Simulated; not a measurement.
# Eu2S4Rb2, PBEsol with spin-orbit coupling: a self-consistent calculation at fixed positions

Program: an electronic-structure code (development build), plane waves with its own PAW datasets. The cell matches entry 4030795 of the Crystallography Open Database, at 1.025 times its volume per atom.

## Input

Lengths are in Å, energies in eV and positions fractional. Keys for the starting density, mixing and convergence are left out.

```yaml
crystal:
  lattice:
    - [2.079807, 3.602331, 0.0]
    - [-4.159614, 7.204662, 0.0]
    - [-2.079807, 1.200773, 7.692161]
  atoms:
    - { symbol: Eu, position: [0.5, 0.0, 0.5], spin: 7, spin_axis: [-0.17963, -0.09382, -0.97925] }
    - { symbol: Eu, position: [0.5, 0.5, 0.5], spin: 7, spin_axis: [-0.17963, -0.09382, -0.97925] }
    - { symbol: S, position: [0.2319, 0.2681, 0.6957] }
    - { symbol: S, position: [0.2319, 0.7681, 0.6957] }
    - { symbol: S, position: [0.7681, 0.2319, 0.3043] }
    - { symbol: S, position: [0.7681, 0.7319, 0.3043] }
    - { symbol: Rb, position: [0.0, 0.0, 0.0] }
    - { symbol: Rb, position: [0.0, 0.5, 0.0] }
kpoints:
  mp_grid: { grid: [5, 3, 3], shift: [0.0, 0.0, 0.0] }
magnetization:
  noncollinear: true
  spin_orbit: true
scf:
  occupations: { method: fermi_dirac, width: 0.0519 }
hamiltonian:
  pseudopotentials: { kind: paw_fr }
  xc: pbesol
basis:
  ecutwfc: 420
```

## Result

- Free energy: -27334.7979 eV per cell, -3416.8497 eV per atom (its zero depends on the PAW datasets)
- Energy extrapolated to zero smearing: -27334.7616 eV per cell
- Valence electrons: 76
- k-points at the start of the run: 23
- Spin: spinor wavefunctions
- Total spin moment of the cell: about (-0.6, 1.0, -11.9) μB

Electrons near each atom are the smooth valence density's integral over a sphere (radii in Å: Eu 1.40, S 1.32, Rb 1.40). The spheres may overlap, only waves up to 11 Å⁻¹ are summed, and the values aren't ionic charges. The spin moments are the program's own, under a smooth weight round each atom that overlaps its neighbours', so an atom can show some of a neighbour's spin and they needn't add up to the total.

| Atom | Electrons | Spin moment (x, y, z), μB |
|---|---|---|
| Eu 1 | 14.70 | -0.28, 0.50, -5.96 |
| Eu 2 | 14.70 | -0.28, 0.50, -5.96 |
| S 3 | 5.29 | 0.01, -0.01, 0.13 |
| S 4 | 5.29 | 0.01, -0.01, 0.13 |
| S 5 | 5.29 | 0.01, -0.01, 0.13 |
| S 6 | 5.29 | 0.01, -0.01, 0.13 |
| Rb 7 | 7.47 | 0.00, 0.00, 0.01 |
| Rb 8 | 7.47 | 0.00, 0.00, 0.01 |

Long-wave Fourier components of the smooth valence density, as its integral over the cell times exp(-iG·r), in electrons:

| h k l | d, Å | Re | Im |
|---|---|---|---|
| 0 0 1 | 7.692 | -22.2 | 0.00 |
| 0 0 2 | 3.846 | 22.2 | 0.00 |
| 1 2 0 | 3.559 | -10.2 | 0.00 |
| 0 2 1 | 3.559 | -10.2 | 0.00 |
| 1 0 0 | 3.559 | -10.2 | 0.00 |
| 0 2 0 | 3.439 | 18.4 | 0.00 |
| 1 0 -1 | 3.439 | 18.4 | 0.00 |
| 1 2 1 | 3.439 | 18.4 | 0.00 |
| 1 2 -1 | 3.056 | 38.0 | 0.00 |
| 0 2 2 | 3.056 | 38.0 | 0.00 |
| 1 0 1 | 3.056 | 38.0 | 0.00 |
| 0 2 -1 | 2.840 | -5.41 | 0.00 |
| 1 0 -2 | 2.840 | -5.42 | 0.00 |
| 1 2 2 | 2.840 | -5.42 | 0.00 |

This state isn't known to be the ground state.
